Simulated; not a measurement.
# AuSm, PBE: a self-consistent calculation at fixed positions

Program: an electronic-structure code (development build), plane waves with its own PAW datasets. The cell is a known structure type with other elements put in, then strained and with its atoms displaced. It was generated, and needn't be a real material.

## Input

Lengths are in Å, energies in eV and positions fractional. Keys for the starting density, mixing and convergence are left out.

```yaml
crystal:
  lattice:
    - [3.564346, -0.00548, -0.038988]
    - [-0.00548, 3.501551, 0.069165]
    - [-0.038988, 0.069165, 3.523302]
  atoms:
    - { symbol: Au, position: [0.012586, 0.038927, 0.876589] }
    - { symbol: Sm, position: [0.457174, 0.464313, 0.361074] }
kpoints:
  mp_grid: { grid: [5, 5, 5], shift: [0.0, 0.5, 0.5] }
magnetization:
  spin_polarized: false
scf:
  occupations: { method: fermi_dirac }
  lower_state_search: "off"
hamiltonian:
  pseudopotentials: { kind: paw }
  xc: pbe
basis:
  ecutwfc: 420
```

## Result

- Free energy: -21390.6415 eV per cell, -10695.3208 eV per atom (its zero depends on the PAW datasets)
- Energy extrapolated to zero smearing: -21390.2708 eV per cell
- Valence electrons: 35
- k-points at the start of the run: 63
- Spin: not polarised

Electrons near each atom are the smooth valence density's integral over a sphere (radii in Å: Au 1.40, Sm 1.40). The spheres may overlap, only waves up to 11 Å⁻¹ are summed, and the values aren't ionic charges.

| Atom | Electrons |
|---|---|
| Au 1 | 17.99 |
| Sm 2 | 13.85 |

Long-wave Fourier components of the smooth valence density, as its integral over the cell times exp(-iG·r), in electrons:

| h k l | d, Å | Re | Im |
|---|---|---|---|
| 1 0 0 | 3.564 | 3.64 | -3.77 |
| 0 0 1 | 3.521 | 3.09 | 1.66 |
| 0 1 0 | 3.499 | 3.16 | -5.45 |
| 1 0 -1 | 2.532 | 12.4 | -11.5 |
| 0 1 1 | 2.532 | 11.8 | 11.4 |
| 1 -1 0 | 2.500 | 16.6 | 1.91 |
| 1 1 0 | 2.494 | 15.3 | 0.26 |
| 1 0 1 | 2.478 | 10.2 | 12.5 |
| 0 1 -1 | 2.435 | 10.4 | -12.1 |
| 1 -1 -1 | 2.082 | 2.35 | -0.18 |
| 1 1 1 | 2.047 | 5.41 | -2.12 |
| 1 1 -1 | 2.023 | -1.68 | -4.36 |
| 1 -1 1 | 1.998 | 0.96 | 1.52 |
| 2 0 0 | 1.782 | 9.02 | 1.15 |

This state isn't known to be the ground state.
